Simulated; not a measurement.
# Li4Br4, r2SCAN: a self-consistent calculation at fixed positions

Program: an electronic-structure code (development build), plane waves with its own PAW datasets. The cell is a known structure type with other elements put in, at an estimated volume, with no exact symmetry. It was generated, and needn't be a real material.

## Input

Lengths are in Å, energies in eV and positions fractional. Keys for the starting density, mixing and convergence are left out.

```yaml
crystal:
  lattice:
    - [3.70481388, -0.03543555, -0.00547629]
    - [-0.06076254, 6.36777344, -0.03675125]
    - [-0.06469276, -0.0355418, 6.27544401]
  atoms:
    - { symbol: Li, position: [0.117581, 0.502598, 0.461184] }
    - { symbol: Li, position: [0.625242, 0.004784, 0.459582] }
    - { symbol: Li, position: [0.128891, 0.50136, 0.954816] }
    - { symbol: Li, position: [0.641652, 0.99997, 0.961647] }
    - { symbol: Br, position: [0.127537, 0.160899, 0.70674] }
    - { symbol: Br, position: [0.631996, 0.666239, 0.709821] }
    - { symbol: Br, position: [0.132952, 0.833718, 0.211564] }
    - { symbol: Br, position: [0.62817, 0.32835, 0.215206] }
kpoints:
  mp_grid: { grid: [5, 3, 3], shift: [0.5, 0.0, 0.0] }
magnetization:
  spin_polarized: false
scf:
  occupations: { method: fermi_dirac }
  lower_state_search: "off"
hamiltonian:
  pseudopotentials: { kind: paw }
  xc: r2scan
basis:
  ecutwfc: 500
```

## Result

- Free energy: -12005.5772 eV per cell, -1500.6971 eV per atom (its zero depends on the PAW datasets)
- Energy extrapolated to zero smearing: -12005.5772 eV per cell
- Valence electrons: 40
- k-points at the start of the run: 23
- Spin: not polarised

Electrons near each atom are the smooth valence density's integral over a sphere (radii in Å: Li 1.40, Br 1.40). The spheres may overlap, only waves up to 11 Å⁻¹ are summed, and the values aren't ionic charges.

| Atom | Electrons |
|---|---|
| Li 1 | 2.71 |
| Li 2 | 2.75 |
| Li 3 | 2.67 |
| Li 4 | 2.71 |
| Br 5 | 6.21 |
| Br 6 | 6.21 |
| Br 7 | 6.21 |
| Br 8 | 6.21 |

Long-wave Fourier components of the smooth valence density, as the integral over the cell of the density times exp(-iG·r), in electrons:

| h k l | d, Å | Re | Im |
|---|---|---|---|
| 0 1 0 | 6.367 | 0.34 | -0.01 |
| 0 0 1 | 6.275 | -0.38 | -0.03 |
| 0 1 -1 | 4.495 | 0.25 | 0.30 |
| 0 1 1 | 4.444 | -0.18 | 0.06 |
| 1 0 0 | 3.704 | 0.19 | 0.18 |
| 1 -1 0 | 3.229 | -0.87 | 0.47 |
| 1 0 -1 | 3.207 | 0.07 | -0.20 |
| 0 2 0 | 3.183 | 1.10 | -0.43 |
| 1 1 0 | 3.175 | -0.59 | 0.82 |
| 1 0 1 | 3.173 | -0.05 | 0.23 |
| 0 0 2 | 3.138 | -4.67 | -2.33 |
| 1 -1 -1 | 2.876 | 4.70 | -7.90 |
| 1 -1 1 | 2.866 | -7.53 | 5.44 |
| 0 2 -1 | 2.852 | -8.82 | 1.98 |

This state isn't known to be the ground state.
